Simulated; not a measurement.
# Cr6P2, r2SCAN: a self-consistent calculation at fixed positions

Program: an electronic-structure code (development build), plane waves with its own PAW datasets. The cell is disordered. It was generated, and needn't be a real material.

## Input

Lengths are in Å, energies in eV and positions fractional. Keys for the starting density, mixing and convergence are left out.

```yaml
crystal:
  lattice:
    - [4.366057, -0.0901, 0.56969]
    - [0.880876, 4.968449, 0.238751]
    - [-0.836057, -0.801157, 4.834426]
  atoms:
    - { symbol: Cr, position: [0.095895, 0.467409, 0.262034] }
    - { symbol: Cr, position: [0.308359, 0.450842, 0.72287] }
    - { symbol: Cr, position: [0.748716, 0.82063, 0.549504] }
    - { symbol: Cr, position: [0.797755, 0.943404, 0.05475] }
    - { symbol: Cr, position: [0.244013, 0.94713, 0.768671] }
    - { symbol: Cr, position: [0.831699, 0.340192, 0.83111] }
    - { symbol: P, position: [0.616594, 0.313918, 0.355566] }
    - { symbol: P, position: [0.506272, 0.635641, 0.128125] }
kpoints:
  mp_grid: { grid: [4, 4, 4], shift: [0.5, 0.5, 0.0] }
magnetization:
  spin_polarized: false
scf:
  occupations: { method: cold, width: 0.1712 }
  lower_state_search: "off"
hamiltonian:
  pseudopotentials: { kind: paw }
  xc: r2scan
basis:
  ecutwfc: 500
```

## Result

- Free energy: -21808.5680 eV per cell, -2726.0710 eV per atom (its zero depends on the PAW datasets)
- Energy extrapolated to zero smearing: -21808.5668 eV per cell
- Valence electrons: 94
- k-points at the start of the run: 32
- Spin: not polarised

Electrons near each atom are the smooth valence density's integral over a sphere (radii in Å: Cr 1.40, P 1.39). The spheres may overlap, only waves up to 11 Å⁻¹ are summed, and the values aren't ionic charges.

| Atom | Electrons |
|---|---|
| Cr 1 | 13.82 |
| Cr 2 | 14.01 |
| Cr 3 | 13.57 |
| Cr 4 | 13.81 |
| Cr 5 | 13.53 |
| Cr 6 | 13.97 |
| P 7 | 5.34 |
| P 8 | 5.50 |

Long-wave Fourier components of the smooth valence density, as the integral over the cell of the density times exp(-iG·r), in electrons:

| h k l | d, Å | Re | Im |
|---|---|---|---|
| 0 1 0 | 4.940 | -5.45 | 2.11 |
| 0 0 1 | 4.920 | 4.47 | 16.6 |
| 1 0 0 | 4.348 | 9.30 | 5.89 |
| 0 1 -1 | 3.754 | 2.12 | -11.6 |
| 1 1 0 | 3.548 | -6.64 | 9.59 |
| 1 0 -1 | 3.283 | -2.39 | 9.06 |
| 0 1 1 | 3.268 | 8.25 | -1.26 |
| 1 0 1 | 3.233 | 11.7 | -1.47 |
| 1 1 -1 | 3.043 | -1.35 | -15.4 |
| 1 -1 0 | 3.038 | 2.16 | 16.0 |
| 1 1 1 | 2.737 | 21.0 | 8.58 |
| 1 -1 1 | 2.675 | 2.45 | 3.19 |
| 1 -1 -1 | 2.504 | -14.8 | -0.29 |
| 0 2 0 | 2.470 | 17.1 | 31.5 |

This state isn't known to be the ground state. Spin polarisation was switched off, and a magnetic state may lie much lower.
